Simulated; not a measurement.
# K2MnSe2O6, r2SCAN: a self-consistent calculation at fixed positions

Program: an electronic-structure code (development build), plane waves with its own PAW datasets. The cell is strained, with displaced atoms. It was generated, and needn't be a real material.

## Input

Lengths are in Å, energies in eV and positions fractional. Keys for the starting density, mixing and convergence are left out.

```yaml
crystal:
  lattice:
    - [2.957077, 5.0765, 0.02082]
    - [-2.869555, 5.02597, -0.049124]
    - [0.048336, -3.385599, 6.413908]
  atoms:
    - { symbol: K, position: [0.186936, 0.261058, 0.569572] }
    - { symbol: K, position: [0.787066, 0.773253, 0.389603] }
    - { symbol: Mn, position: [0.991186, 0.027394, 0.028899] }
    - { symbol: Se, position: [0.637723, 0.634751, 0.868116] }
    - { symbol: Se, position: [0.366763, 0.373371, 0.104307] }
    - { symbol: O, position: [0.734465, 0.312005, 0.777863] }
    - { symbol: O, position: [0.749029, 0.791859, 0.790808] }
    - { symbol: O, position: [0.260838, 0.759843, 0.778597] }
    - { symbol: O, position: [0.232909, 0.722472, 0.246337] }
    - { symbol: O, position: [0.762433, 0.246865, 0.25135] }
    - { symbol: O, position: [0.2614, 0.221997, 0.233069] }
kpoints:
  mp_grid: { grid: [4, 4, 3], shift: [0.0, 0.5, 0.0] }
magnetization:
  spin_polarized: false
scf:
  occupations: { method: gaussian, width: 0.0248 }
  lower_state_search: "off"
hamiltonian:
  pseudopotentials: { kind: paw }
  xc: r2scan
basis:
  ecutwfc: 500
```

## Result

- Free energy: -21351.3161 eV per cell, -1941.0287 eV per atom (its zero depends on the PAW datasets)
- Energy extrapolated to zero smearing: -21351.3130 eV per cell
- Valence electrons: 101
- k-points at the start of the run: 24
- Spin: not polarised

Electrons near each atom are the smooth valence density's integral over a sphere (radii in Å: K 1.40, Mn 1.40, Se 1.40, O 0.95). The spheres may overlap, only waves up to 11 Å⁻¹ are summed, and the values aren't ionic charges.

| Atom | Electrons |
|---|---|
| K 1 | 7.85 |
| K 2 | 7.81 |
| Mn 3 | 14.03 |
| Se 4 | 16.99 |
| Se 5 | 15.45 |
| O 6 | 5.89 |
| O 7 | 5.75 |
| O 8 | 5.59 |
| O 9 | 5.64 |
| O 10 | 5.55 |
| O 11 | 5.58 |

Long-wave Fourier components of the smooth valence density, as its integral over the cell times exp(-iG·r), in electrons:

| h k l | d, Å | Re | Im |
|---|---|---|---|
| 0 0 1 | 6.403 | 25.6 | -2.60 |
| 1 0 0 | 4.937 | -0.88 | 1.31 |
| 1 1 -1 | 4.892 | -0.22 | 1.73 |
| 0 1 0 | 4.818 | -5.16 | -1.44 |
| 0 1 -1 | 4.485 | 15.7 | 3.42 |
| 1 0 -1 | 4.460 | 12.4 | 5.46 |
| 1 1 0 | 4.459 | 7.60 | -1.28 |
| 1 0 1 | 3.523 | -18.7 | -3.26 |
| 1 1 -2 | 3.491 | -22.3 | 6.18 |
| 0 1 1 | 3.426 | -16.2 | -4.51 |
| 0 0 2 | 3.201 | -10.2 | 2.04 |
| 0 1 -2 | 3.084 | 36.3 | -3.68 |
| 1 1 1 | 3.049 | 33.7 | -1.50 |
| 1 0 -2 | 3.039 | 37.4 | 0.55 |

This state isn't known to be the ground state.
